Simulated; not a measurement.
# SiH4, B3LYP5: a self-consistent calculation at fixed positions

Program: an electronic-structure code (development build), plane waves with its own PAW datasets. The system is an isolated atom, molecule or cluster in a periodic box.

## Input

Lengths are in Å, energies in eV and positions fractional. Keys for the starting density, mixing and convergence are left out.

```yaml
crystal:
  lattice:
    - [9.314701, 0.0, 0.0]
    - [0.0, 9.464616, 0.0]
    - [0.0, 0.0, 9.660803]
  atoms:
    - { symbol: Si, position: [0.492254943, 0.536795359, 0.504747061] }
    - { symbol: H, position: [0.391789511, 0.559953692, 0.622246522] }
    - { symbol: H, position: [0.421126945, 0.570982742, 0.377753478] }
    - { symbol: H, position: [0.608210489, 0.614416281, 0.524915654] }
    - { symbol: H, position: [0.53772875, 0.385583719, 0.491513228] }
kpoints:
  mp_grid: { grid: [1, 1, 1], shift: [0, 0, 0] }
magnetization:
  spin_polarized: true
scf:
  occupations: { method: fermi_dirac }
hamiltonian:
  pseudopotentials: { kind: paw }
  xc: b3lyp5
total_charge: 1
basis:
  ecutwfc: 420
```

## Result

- Free energy: -692.4245 eV per cell, -138.4849 eV per atom (its zero depends on the PAW datasets)
- Energy extrapolated to zero smearing: -692.4242 eV per cell
- Valence electrons: 7
- k-points at the start of the run: 1
- Spin: collinear
- Total spin moment of the cell: about 1.0 μB

Electrons near each atom are the smooth valence density's integral over a sphere (radii in Å: Si 1.40, H 0.66). The spheres may overlap, only waves up to 11 Å⁻¹ are summed, and the values aren't ionic charges. The spin moments are the program's own, from other spheres that don't overlap.

| Atom | Electrons | Spin moment, μB |
|---|---|---|
| Si 1 | 3.99 | 0.02 |
| H 2 | 0.67 | 0.10 |
| H 3 | 0.66 | 0.18 |
| H 4 | 0.80 | 0.05 |
| H 5 | 0.63 | 0.18 |

Long-wave Fourier components of the smooth valence density, as its integral over the cell times exp(-iG·r), in electrons:

| h k l | d, Å | Re | Im |
|---|---|---|---|
| 0 0 1 | 9.661 | -6.06 | 0.22 |
| 0 1 0 | 9.465 | -5.88 | 1.44 |
| 1 0 0 | 9.315 | -5.96 | -0.33 |
| 0 1 1 | 6.761 | 4.90 | -1.35 |
| 0 1 -1 | 6.761 | 5.23 | -0.98 |
| 1 0 1 | 6.705 | 5.20 | -0.05 |
| 1 0 -1 | 6.705 | 5.15 | 0.17 |
| 1 1 0 | 6.639 | 5.16 | -0.71 |
| 1 -1 0 | 6.639 | 4.86 | 1.52 |
| 1 1 1 | 5.471 | -4.31 | 0.77 |
| 1 1 -1 | 5.471 | -4.47 | 0.67 |
| 1 -1 1 | 5.471 | -4.44 | -0.93 |
| 1 -1 -1 | 5.471 | -4.12 | -1.18 |
| 0 0 2 | 4.830 | 3.87 | -0.34 |

This state isn't known to be the ground state.
